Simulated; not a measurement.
# Ni2H, revPBE: a self-consistent calculation at fixed positions

Program: an electronic-structure code (development build), plane waves with its own PAW datasets. The cell is strained, with displaced atoms. It was generated, and needn't be a real material.

## Input

Lengths are in Å, energies in eV and positions fractional. Keys for the starting density, mixing and convergence are left out.

```yaml
crystal:
  lattice:
    - [2.621877, -0.003945, 0.002259]
    - [-1.314355, 2.275206, -0.00266]
    - [0.003682, -0.00288, 4.281337]
  atoms:
    - { symbol: Ni, position: [0.324705, 0.68389, 0.285482] }
    - { symbol: Ni, position: [0.680348, 0.313957, 0.784181] }
    - { symbol: H, position: [0.01332, 0.020682, 0.022517] }
kpoints:
  mp_grid: { grid: [8, 8, 4], shift: [0.0, 0.0, 0.5] }
magnetization:
  spin_polarized: false
scf:
  occupations: { method: fermi_dirac, width: 0.041 }
  lower_state_search: "off"
hamiltonian:
  pseudopotentials: { kind: paw }
  xc: revpbe
basis:
  ecutwfc: 420
```

## Result

- Free energy: -11702.4094 eV per cell, -3900.8031 eV per atom (its zero depends on the PAW datasets)
- Energy extrapolated to zero smearing: -11702.3946 eV per cell
- Valence electrons: 37
- k-points at the start of the run: 128
- Spin: not polarised

Electrons near each atom are the smooth valence density's integral over a sphere (radii in Å: Ni 1.38, H 0.66). The spheres may overlap, only waves up to 11 Å⁻¹ are summed, and the values aren't ionic charges.

| Atom | Electrons |
|---|---|
| Ni 1 | 17.80 |
| Ni 2 | 17.86 |
| H 3 | 0.69 |

Long-wave Fourier components of the smooth valence density, as its integral over the cell times exp(-iG·r), in electrons:

| h k l | d, Å | Re | Im |
|---|---|---|---|
| 0 0 1 | 4.281 | 0.63 | -0.08 |
| 1 -1 0 | 2.274 | -14.6 | 0.37 |
| 0 1 0 | 2.273 | -8.69 | -0.13 |
| 1 0 0 | 2.268 | -9.62 | 0.12 |
| 0 0 2 | 2.141 | -19.6 | 9.25 |
| 1 -1 1 | 2.010 | 15.9 | -3.86 |
| 0 1 -1 | 2.009 | -18.4 | -4.31 |
| 1 -1 -1 | 2.007 | -15.2 | -3.02 |
| 0 1 1 | 2.007 | 19.2 | -4.16 |
| 1 0 1 | 2.005 | -17.9 | 4.29 |
| 1 0 -1 | 2.004 | 18.9 | 3.82 |
| 1 -1 2 | 1.560 | 9.75 | -4.77 |
| 0 1 -2 | 1.560 | 6.24 | 2.89 |
| 1 0 2 | 1.558 | 6.79 | -3.28 |

This state isn't known to be the ground state.
